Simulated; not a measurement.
# Dy2Co2O8, PBEsol: a self-consistent calculation at fixed positions

Program: an electronic-structure code (development build), plane waves with its own PAW datasets. The cell is a known structure type with other elements put in, at an estimated volume. It was generated, and needn't be a real material.

## Input

Lengths are in Å, energies in eV and positions fractional. Keys for the starting density, mixing and convergence are left out.

```yaml
crystal:
  lattice:
    - [2.93591542, 4.47123388, 0.0]
    - [2.93591542, -4.47123388, 0.0]
    - [0.0, 0.0, -6.77176018]
  atoms:
    - { symbol: Dy, position: [0.0, 0.0, 0.0] }
    - { symbol: Dy, position: [0.0, 0.0, 0.5] }
    - { symbol: Co, position: [0.3601, 0.6399, 0.75] }
    - { symbol: Co, position: [0.6399, 0.3601, 0.25] }
    - { symbol: O, position: [0.2496, 0.7504, 0.956] }
    - { symbol: O, position: [0.7504, 0.2496, 0.456] }
    - { symbol: O, position: [0.7504, 0.2496, 0.044] }
    - { symbol: O, position: [0.2496, 0.7504, 0.544] }
    - { symbol: O, position: [0.2281, 0.2843, 0.75] }
    - { symbol: O, position: [0.7719, 0.7157, 0.25] }
    - { symbol: O, position: [0.2843, 0.2281, 0.25] }
    - { symbol: O, position: [0.7157, 0.7719, 0.75] }
kpoints:
  mp_grid: { grid: [4, 4, 3], shift: [0.0, 0.0, 0.5] }
magnetization:
  spin_polarized: false
scf:
  occupations: { method: fermi_dirac }
  lower_state_search: "off"
hamiltonian:
  pseudopotentials: { kind: paw }
  xc: pbesol
basis:
  ecutwfc: 420
```

## Result

- Free energy: -35657.6053 eV per cell, -2971.4671 eV per atom (its zero depends on the PAW datasets)
- Energy extrapolated to zero smearing: -35656.8731 eV per cell
- Valence electrons: 122
- k-points at the start of the run: 14
- Spin: not polarised

Electrons near each atom are the smooth valence density's integral over a sphere (radii in Å: Dy 1.40, Co 1.39, O 0.95). The spheres may overlap, only waves up to 11 Å⁻¹ are summed, and the values aren't ionic charges.

| Atom | Electrons |
|---|---|
| Dy 1 | 18.02 |
| Dy 2 | 18.02 |
| Co 3 | 18.66 |
| Co 4 | 18.66 |
| O 5 | 5.56 |
| O 6 | 5.56 |
| O 7 | 5.56 |
| O 8 | 5.56 |
| O 9 | 5.64 |
| O 10 | 5.64 |
| O 11 | 5.64 |
| O 12 | 5.64 |

Long-wave Fourier components of the smooth valence density, as its integral over the cell times exp(-iG·r), in electrons:

| h k l | d, Å | Re | Im |
|---|---|---|---|
| 0 1 0 | 4.908 | 12.8 | 0.00 |
| 1 0 0 | 4.908 | 12.8 | 0.00 |
| 1 -1 0 | 4.471 | 24.5 | 0.00 |
| 0 1 1 | 3.974 | -26.9 | 0.00 |
| 0 1 -1 | 3.974 | 26.9 | 0.00 |
| 1 0 1 | 3.974 | 26.9 | 0.00 |
| 1 0 -1 | 3.974 | -26.9 | 0.00 |
| 1 -1 1 | 3.731 | -33.3 | 0.00 |
| 1 -1 -1 | 3.731 | 33.3 | 0.00 |
| 0 0 2 | 3.386 | -1.76 | 0.00 |
| 1 1 0 | 2.936 | 49.0 | 0.00 |
| 0 1 2 | 2.787 | 39.8 | 0.00 |
| 0 1 -2 | 2.787 | 39.8 | 0.00 |
| 1 0 2 | 2.787 | 39.8 | 0.00 |

This state isn't known to be the ground state.
